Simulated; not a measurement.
# TmAs2Ni2O8, PBE: a self-consistent calculation at fixed positions

Program: an electronic-structure code (development build), plane waves with its own PAW datasets. The cell is a known structure type with other elements put in, then strained and with its atoms displaced. It was generated, and needn't be a real material.

## Input

Lengths are in Å, energies in eV and positions fractional. Keys for the starting density, mixing and convergence are left out.

```yaml
crystal:
  lattice:
    - [4.746978, 0.121398, -0.088181]
    - [-2.268355, 3.998309, 0.021372]
    - [-2.478785, 1.250555, 7.62236]
  atoms:
    - { symbol: Tm, position: [0.981826, 0.015694, 0.012552] }
    - { symbol: As, position: [0.424352, 0.589017, 0.290994] }
    - { symbol: As, position: [0.585851, 0.429797, 0.715577] }
    - { symbol: Ni, position: [0.154944, 0.831986, 0.502043] }
    - { symbol: Ni, position: [0.831335, 0.173419, 0.494765] }
    - { symbol: O, position: [0.35683, 0.645649, 0.053967] }
    - { symbol: O, position: [0.655118, 0.366101, 0.943441] }
    - { symbol: O, position: [0.446822, 0.225046, 0.3478] }
    - { symbol: O, position: [0.783511, 0.875162, 0.349905] }
    - { symbol: O, position: [0.129358, 0.534719, 0.352452] }
    - { symbol: O, position: [0.549406, 0.756525, 0.653403] }
    - { symbol: O, position: [0.208555, 0.123504, 0.662357] }
    - { symbol: O, position: [0.872628, 0.438335, 0.67128] }
kpoints:
  mp_grid: { grid: [5, 5, 3], shift: [0.5, 0.5, 0.5] }
magnetization:
  spin_polarized: false
scf:
  occupations: { method: fermi_dirac }
  lower_state_search: "off"
hamiltonian:
  pseudopotentials: { kind: paw }
  xc: pbe
basis:
  ecutwfc: 420
```

## Result

- Free energy: -38834.0845 eV per cell, -2987.2373 eV per atom (its zero depends on the PAW datasets)
- Energy extrapolated to zero smearing: -38833.7211 eV per cell
- Valence electrons: 137
- k-points at the start of the run: 38
- Spin: not polarised

Electrons near each atom are the smooth valence density's integral over a sphere (radii in Å: Tm 1.40, As 1.40, Ni 1.38, O 0.95). The spheres may overlap, only waves up to 11 Å⁻¹ are summed, and the values aren't ionic charges.

| Atom | Electrons |
|---|---|
| Tm 1 | 20.61 |
| As 2 | 17.82 |
| As 3 | 18.50 |
| Ni 4 | 18.25 |
| Ni 5 | 18.37 |
| O 6 | 5.64 |
| O 7 | 5.72 |
| O 8 | 5.90 |
| O 9 | 5.96 |
| O 10 | 6.06 |
| O 11 | 6.08 |
| O 12 | 5.84 |
| O 13 | 6.09 |

Long-wave Fourier components of the smooth valence density, as its integral over the cell times exp(-iG·r), in electrons:

| h k l | d, Å | Re | Im |
|---|---|---|---|
| 0 0 1 | 7.582 | -27.6 | -1.01 |
| 1 0 0 | 4.090 | 7.41 | 3.52 |
| 0 1 0 | 3.999 | 4.21 | -1.34 |
| 1 0 -1 | 3.977 | 14.7 | 2.56 |
| 1 -1 -1 | 3.961 | 2.41 | 4.04 |
| 0 1 1 | 3.808 | 14.8 | -4.59 |
| 0 0 2 | 3.791 | 23.7 | -0.33 |
| 1 -1 0 | 3.746 | 13.8 | 3.98 |
| 0 1 -1 | 3.317 | -9.58 | 1.02 |
| 1 -1 -2 | 3.315 | -7.27 | 6.47 |
| 1 0 1 | 3.313 | -11.4 | 1.07 |
| 1 0 -2 | 3.139 | 42.0 | 4.29 |
| 0 1 2 | 3.012 | 41.4 | -4.16 |
| 1 -1 1 | 2.967 | 43.1 | 2.24 |

This state isn't known to be the ground state.
